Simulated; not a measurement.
# In4As4Sr2, a composed functional: a self-consistent calculation at fixed positions

Program: an electronic-structure code (development build), plane waves with its own PAW datasets. The cell is a slab in vacuum. It was generated, and needn't be a real material.

## Input

Lengths are in Å, energies in eV and positions fractional. Keys for the starting density, mixing and convergence are left out.

```yaml
crystal:
  lattice:
    - [4.224191, 0.0, 0.0]
    - [-2.228024, -9.028486, 0.0]
    - [0.0, 0.0, 23.63018328]
  atoms:
    - { symbol: In, position: [0.339111, 0.967455, 0.45415421] }
    - { symbol: In, position: [0.816779, 0.918837, 0.61018937] }
    - { symbol: In, position: [0.728124, 0.733756, 0.39347661] }
    - { symbol: In, position: [0.19994, 0.676948, 0.54327489] }
    - { symbol: As, position: [0.422508, 0.149839, 0.35970944] }
    - { symbol: As, position: [0.898633, 0.098955, 0.51334194] }
    - { symbol: As, position: [0.634787, 0.551074, 0.48786824] }
    - { symbol: As, position: [0.102744, 0.50062, 0.64029056] }
    - { symbol: Sr, position: [0.028313, 0.351971, 0.42198611] }
    - { symbol: Sr, position: [0.499345, 0.297832, 0.57656241] }
kpoints:
  mp_grid: { grid: [5, 2, 1], shift: [0.5, 0.5, 0.0] }
magnetization:
  spin_polarized: false
scf:
  occupations: { method: fermi_dirac, width: 0.0453 }
  lower_state_search: "off"
hamiltonian:
  pseudopotentials: { kind: paw }
  xc: { exchange: r2scan, correlation: pbe }
efield:
  axis: 3
  dipole_correction: true
  amplitude: -0.251
basis:
  ecutwfc: 500
```

## Result

- Free energy: -49011.9718 eV per cell, -4901.1972 eV per atom (its zero depends on the PAW datasets)
- Energy extrapolated to zero smearing: -49011.9460 eV per cell
- Valence electrons: 132
- k-points at the start of the run: 5
- Spin: not polarised

Electrons near each atom are the smooth valence density's integral over a sphere (radii in Å: In 1.40, As 1.40, Sr 1.40). The spheres may overlap, only waves up to 11 Å⁻¹ are summed, and the values aren't ionic charges.

| Atom | Electrons |
|---|---|
| In 1 | 11.32 |
| In 2 | 11.25 |
| In 3 | 11.27 |
| In 4 | 11.34 |
| As 5 | 13.79 |
| As 6 | 14.13 |
| As 7 | 14.17 |
| As 8 | 13.79 |
| Sr 9 | 8.02 |
| Sr 10 | 8.02 |

Long-wave Fourier components of the smooth valence density, as the integral over the cell of the density times exp(-iG·r), in electrons:

| h k l | d, Å | Re | Im |
|---|---|---|---|
| 0 0 1 | 23.630 | -111 | 0.16 |
| 0 0 2 | 11.815 | 59.9 | 0.03 |
| 0 1 0 | 9.028 | -0.02 | 0.19 |
| 0 1 1 | 8.434 | -6.61 | -13.6 |
| 0 1 -1 | 8.434 | 5.40 | 10.1 |
| 0 0 3 | 7.877 | -9.75 | -0.49 |
| 0 1 2 | 7.174 | 8.34 | 18.3 |
| 0 1 -2 | 7.174 | -4.99 | -9.13 |
| 0 1 3 | 5.935 | -3.06 | -9.87 |
| 0 1 -3 | 5.935 | -0.27 | -0.71 |
| 0 0 4 | 5.907 | -15.1 | 0.81 |
| 0 1 4 | 4.943 | -5.30 | -5.20 |
| 0 1 -4 | 4.943 | 5.23 | 9.43 |
| 0 0 5 | 4.726 | 10.5 | -0.60 |

This state isn't known to be the ground state.
